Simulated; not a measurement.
# CoP, r2SCAN +U: a self-consistent calculation at fixed positions

Program: an electronic-structure code (development build), plane waves with its own PAW datasets. The cell is a known structure type with other elements put in, at an estimated volume. It was generated, and needn't be a real material.

## Input

Lengths are in Å, energies in eV and positions fractional. Keys for the starting density, mixing and convergence are left out.

```yaml
crystal:
  lattice:
    - [0.0, 2.50287149, 2.50287149]
    - [2.50287149, 0.0, 2.50287149]
    - [2.50287149, 2.50287149, 0.0]
  atoms:
    - { symbol: Co, position: [0.0, 0.0, 0.0], spin: 4.0 }
    - { symbol: P, position: [0.5, 0.5, 0.5] }
kpoints:
  mp_grid: { grid: [6, 6, 6], shift: [0.0, 0.0, 0.0] }
magnetization:
  spin_polarized: true
scf:
  occupations: { method: gaussian, width: 0.0101 }
hamiltonian:
  pseudopotentials: { kind: paw }
  xc: r2scan
  hubbard:
    projectors: all-electron-ortho-atomic
    sites: [{ species: Co, l: d, u_eff: 3.25 }]
basis:
  ecutwfc: 500
```

## Result

- Free energy: -5888.9176 eV per cell, -2944.4588 eV per atom (its zero depends on the PAW datasets)
- Energy extrapolated to zero smearing: -5888.9175 eV per cell
- Valence electrons: 22
- k-points at the start of the run: 112 (the crystal's symmetry wasn't imposed)
- Spin: collinear
- Total spin moment of the cell: about 2.0 μB

Electrons near each atom are the smooth valence density's integral over a sphere (radii in Å: Co 1.39, P 1.39). The spheres may overlap, only waves up to 11 Å⁻¹ are summed, and the values aren't ionic charges. The spin moments are the program's own, from other spheres that don't overlap.

| Atom | Electrons | Spin moment, μB |
|---|---|---|
| Co 1 | 16.37 | 2.33 |
| P 2 | 4.57 | -0.25 |

Eigenvalues of the Hubbard occupation matrices (spin up; spin down):

- Co 1 3d: 0.95 0.95 0.99 0.99 1.00; 0.05 0.27 0.27 0.98 0.98

Long-wave Fourier components of the smooth valence density, as its integral over the cell times exp(-iG·r), in electrons:

| h k l | d, Å | Re | Im |
|---|---|---|---|
| 0 0 1 | 2.890 | 10.6 | 0.00 |
| 0 1 0 | 2.890 | 10.6 | 0.00 |
| 1 0 0 | 2.890 | 10.6 | 0.00 |
| 1 1 1 | 2.890 | 10.6 | 0.00 |
| 0 1 1 | 2.503 | 12.3 | 0.00 |
| 1 0 1 | 2.503 | 12.3 | 0.00 |
| 1 1 0 | 2.503 | 12.3 | 0.00 |
| 0 1 -1 | 1.770 | 8.63 | 0.00 |
| 1 0 -1 | 1.770 | 8.63 | 0.00 |
| 1 1 2 | 1.770 | 8.63 | 0.00 |
| 1 2 1 | 1.770 | 8.51 | 0.00 |
| 1 -1 0 | 1.770 | 8.51 | 0.00 |
| 2 1 1 | 1.770 | 8.51 | 0.00 |
| 0 1 2 | 1.509 | 7.40 | 0.00 |

This state isn't known to be the ground state.
